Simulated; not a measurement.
# F6AsK, a composed functional: a self-consistent calculation at fixed positions

Program: an electronic-structure code (development build), plane waves with its own PAW datasets. The cell is strained, with displaced atoms. It was generated, and needn't be a real material.

## Input

Lengths are in Å, energies in eV and positions fractional. Keys for the starting density, mixing and convergence are left out.

```yaml
crystal:
  lattice:
    - [3.570372, 2.069064, 2.409937]
    - [-3.624503, 2.20216, 2.375318]
    - [0.088199, -4.157882, 2.292883]
  atoms:
    - { symbol: F, position: [0.242173, 0.298145, 0.961264] }
    - { symbol: F, position: [0.886697, 0.242258, 0.259894] }
    - { symbol: F, position: [0.250997, 0.949071, 0.294141] }
    - { symbol: F, position: [0.055168, 0.718647, 0.685949] }
    - { symbol: F, position: [0.78291, 0.743448, 0.068571] }
    - { symbol: F, position: [0.794804, 0.027736, 0.773236] }
    - { symbol: As, position: [0.024354, 0.027913, 0.020409] }
    - { symbol: K, position: [0.483663, 0.471215, 0.488906] }
kpoints:
  mp_grid: { grid: [4, 4, 4], shift: [0.5, 0.5, 0.5] }
magnetization:
  spin_polarized: false
scf:
  occupations: { method: fermi_dirac }
  lower_state_search: "off"
hamiltonian:
  pseudopotentials: { kind: paw }
  xc: { exchange: r2scan, correlation: pbesol }
basis:
  ecutwfc: 500
```

## Result

- Free energy: -11284.6536 eV per cell, -1410.5817 eV per atom (its zero depends on the PAW datasets)
- Energy extrapolated to zero smearing: -11284.6536 eV per cell
- Valence electrons: 66
- k-points at the start of the run: 32
- Spin: not polarised

Electrons near each atom are the smooth valence density's integral over a sphere (radii in Å: F 0.96, As 1.40, K 1.40). The spheres may overlap, only waves up to 11 Å⁻¹ are summed, and the values aren't ionic charges.

| Atom | Electrons |
|---|---|
| F 1 | 6.86 |
| F 2 | 6.90 |
| F 3 | 6.82 |
| F 4 | 6.73 |
| F 5 | 6.83 |
| F 6 | 7.10 |
| As 7 | 18.73 |
| K 8 | 7.85 |

Long-wave Fourier components of the smooth valence density, as its integral over the cell times exp(-iG·r), in electrons:

| h k l | d, Å | Re | Im |
|---|---|---|---|
| 0 1 0 | 4.740 | 14.3 | -2.06 |
| 1 0 0 | 4.697 | 19.4 | -0.81 |
| 0 0 1 | 4.627 | 13.3 | -3.41 |
| 0 1 -1 | 3.681 | 19.2 | -1.16 |
| 1 -1 0 | 3.595 | 19.8 | 0.20 |
| 1 0 -1 | 3.564 | 17.2 | 0.61 |
| 1 1 0 | 3.126 | 12.3 | 1.89 |
| 1 0 1 | 3.081 | 12.1 | 2.44 |
| 0 1 1 | 3.034 | 7.88 | -5.38 |
| 1 1 -1 | 2.908 | 12.4 | 0.61 |
| 1 -1 1 | 2.887 | 13.3 | 5.31 |
| 1 -1 -1 | 2.793 | 18.4 | 4.43 |
| 0 2 0 | 2.370 | 1.92 | -0.33 |
| 1 1 1 | 2.358 | -21.5 | -3.95 |

This state isn't known to be the ground state.
